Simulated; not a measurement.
# Al8P8, a composed functional: a self-consistent calculation at fixed positions

Program: an electronic-structure code (development build), plane waves with its own PAW datasets. The cell is a slab in vacuum. It was generated, and needn't be a real material.

## Input

Lengths are in Å, energies in eV and positions fractional. Keys for the starting density, mixing and convergence are left out.

```yaml
crystal:
  lattice:
    - [3.852724, 0.0, 0.0]
    - [0.08005, 3.767461, 0.0]
    - [0.0, 0.0, 31.751701]
  atoms:
    - { symbol: Al, position: [0.141777, 0.867831, 0.018674] }
    - { symbol: Al, position: [0.64722, 0.347555, 0.109538] }
    - { symbol: Al, position: [0.174719, 0.803034, 0.193564] }
    - { symbol: Al, position: [0.610833, 0.345875, 0.276883] }
    - { symbol: Al, position: [0.129311, 0.799352, 0.3692] }
    - { symbol: Al, position: [0.625865, 0.297733, 0.452959] }
    - { symbol: Al, position: [0.103065, 0.791421, 0.542842] }
    - { symbol: Al, position: [0.605917, 0.255281, 0.627403] }
    - { symbol: P, position: [0.640616, 0.829578, 0.065319] }
    - { symbol: P, position: [0.064462, 0.367321, 0.150859] }
    - { symbol: P, position: [0.621107, 0.805412, 0.241381] }
    - { symbol: P, position: [0.09224, 0.326837, 0.325214] }
    - { symbol: P, position: [0.572834, 0.753704, 0.41687] }
    - { symbol: P, position: [0.103585, 0.253886, 0.499098] }
    - { symbol: P, position: [0.607422, 0.737812, 0.585502] }
    - { symbol: P, position: [0.120802, 0.277123, 0.671409] }
kpoints:
  mp_grid: { grid: [5, 5, 1], shift: [0.0, 0.0, 0.0] }
magnetization:
  spin_polarized: false
scf:
  occupations: { method: fermi_dirac }
  lower_state_search: "off"
hamiltonian:
  pseudopotentials: { kind: paw }
  xc: { exchange: { slater: 0.81, rpw86: 0.19 }, correlation: lyp }
basis:
  ecutwfc: 420
```

## Result

- Free energy: -9859.8220 eV per cell, -616.2389 eV per atom (its zero depends on the PAW datasets)
- Energy extrapolated to zero smearing: -9859.7363 eV per cell
- Valence electrons: 64
- k-points at the start of the run: 13
- Spin: not polarised

Electrons near each atom are the smooth valence density's integral over a sphere (radii in Å: Al 1.40, P 1.39). The spheres may overlap, only waves up to 11 Å⁻¹ are summed, and the values aren't ionic charges.

| Atom | Electrons |
|---|---|
| Al 1 | 1.84 |
| Al 2 | 2.52 |
| Al 3 | 2.33 |
| Al 4 | 2.54 |
| Al 5 | 2.30 |
| Al 6 | 2.56 |
| Al 7 | 2.40 |
| Al 8 | 2.43 |
| P 9 | 4.69 |
| P 10 | 4.85 |
| P 11 | 4.88 |
| P 12 | 4.68 |
| P 13 | 4.86 |
| P 14 | 4.72 |
| P 15 | 4.77 |
| P 16 | 4.16 |

Long-wave Fourier components of the smooth valence density, as its integral over the cell times exp(-iG·r), in electrons:

| h k l | d, Å | Re | Im |
|---|---|---|---|
| 0 0 1 | 31.752 | -14.4 | -19.0 |
| 0 0 2 | 15.876 | 3.93 | -12.9 |
| 0 0 3 | 10.584 | 1.76 | -0.64 |
| 0 0 4 | 7.938 | -3.33 | -1.92 |
| 0 0 5 | 6.350 | -0.99 | -5.36 |
| 0 0 6 | 5.292 | 0.47 | -0.07 |
| 0 0 7 | 4.536 | -0.33 | 0.07 |
| 0 0 8 | 3.969 | -1.99 | -1.88 |
| 1 0 0 | 3.852 | 0.25 | 0.73 |
| 1 0 1 | 3.824 | 1.53 | 1.87 |
| 1 0 -1 | 3.824 | -1.39 | 1.16 |
| 0 1 0 | 3.768 | -1.53 | 0.61 |
| 1 0 2 | 3.743 | -0.17 | 0.76 |
| 1 0 -2 | 3.743 | -2.86 | 1.43 |

This state isn't known to be the ground state.
